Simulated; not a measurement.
# Zn4As6Br2, r2SCAN: a self-consistent calculation at fixed positions

Program: an electronic-structure code (development build), plane waves with its own PAW datasets. The cell is a known structure type with other elements put in, then strained and with its atoms displaced. It was generated, and needn't be a real material.

## Input

Lengths are in Å, energies in eV and positions fractional. Keys for the starting density, mixing and convergence are left out.

```yaml
crystal:
  lattice:
    - [3.910177, 4.525535, -0.045708]
    - [3.890323, -4.508049, -0.110648]
    - [1.621113, -0.05076, -7.617514]
  atoms:
    - { symbol: Zn, position: [0.121762, 0.848023, 0.985182] }
    - { symbol: Zn, position: [0.862035, 0.182788, 0.481564] }
    - { symbol: Zn, position: [0.653212, 0.346416, 0.915313] }
    - { symbol: Zn, position: [0.380103, 0.613873, 0.431183] }
    - { symbol: As, position: [0.153312, 0.029309, 0.701218] }
    - { symbol: As, position: [0.084427, 0.171671, 0.194045] }
    - { symbol: As, position: [0.025519, 0.419621, 0.988566] }
    - { symbol: As, position: [0.508474, 0.036206, 0.446389] }
    - { symbol: As, position: [0.448235, 0.337696, 0.261194] }
    - { symbol: As, position: [0.350022, 0.37984, 0.742843] }
    - { symbol: Br, position: [0.640934, 0.923215, 0.975861] }
    - { symbol: Br, position: [0.92604, 0.642474, 0.441104] }
kpoints:
  mp_grid: { grid: [3, 3, 3], shift: [0.0, 0.5, 0.0] }
magnetization:
  spin_polarized: false
scf:
  occupations: { method: gaussian, width: 0.0101 }
  lower_state_search: "off"
hamiltonian:
  pseudopotentials: { kind: paw }
  xc: r2scan
basis:
  ecutwfc: 500
```

## Result

- Free energy: -48077.9559 eV per cell, -4006.4963 eV per atom (its zero depends on the PAW datasets)
- Energy extrapolated to zero smearing: -48077.9559 eV per cell
- Valence electrons: 152
- k-points at the start of the run: 14
- Spin: not polarised

Electrons near each atom are the smooth valence density's integral over a sphere (radii in Å: Zn 1.40, As 1.40, Br 1.40). The spheres may overlap, only waves up to 11 Å⁻¹ are summed, and the values aren't ionic charges.

| Atom | Electrons |
|---|---|
| Zn 1 | 11.20 |
| Zn 2 | 11.33 |
| Zn 3 | 11.30 |
| Zn 4 | 11.24 |
| As 5 | 14.16 |
| As 6 | 14.48 |
| As 7 | 14.46 |
| As 8 | 14.33 |
| As 9 | 14.38 |
| As 10 | 14.18 |
| Br 11 | 6.13 |
| Br 12 | 6.08 |

Long-wave Fourier components of the smooth valence density, as its integral over the cell times exp(-iG·r), in electrons:

| h k l | d, Å | Re | Im |
|---|---|---|---|
| 0 0 1 | 7.583 | -0.39 | -3.92 |
| 1 0 0 | 5.836 | 0.67 | -24.9 |
| 0 1 0 | 5.793 | 1.87 | -39.6 |
| 0 1 1 | 5.073 | -17.0 | -1.58 |
| 1 0 1 | 5.046 | 27.5 | 3.80 |
| 1 -1 0 | 4.516 | 8.81 | -2.60 |
| 1 0 -1 | 4.294 | 16.8 | -4.58 |
| 0 1 -1 | 4.244 | -7.78 | -3.09 |
| 1 -1 -1 | 3.905 | -10.6 | -14.9 |
| 1 -1 1 | 3.856 | 11.2 | -9.78 |
| 1 1 0 | 3.799 | 13.2 | 2.83 |
| 0 0 2 | 3.792 | 15.3 | 18.5 |
| 1 1 1 | 3.756 | -2.19 | 0.26 |
| 0 1 2 | 3.477 | -1.45 | 8.90 |

This state isn't known to be the ground state.
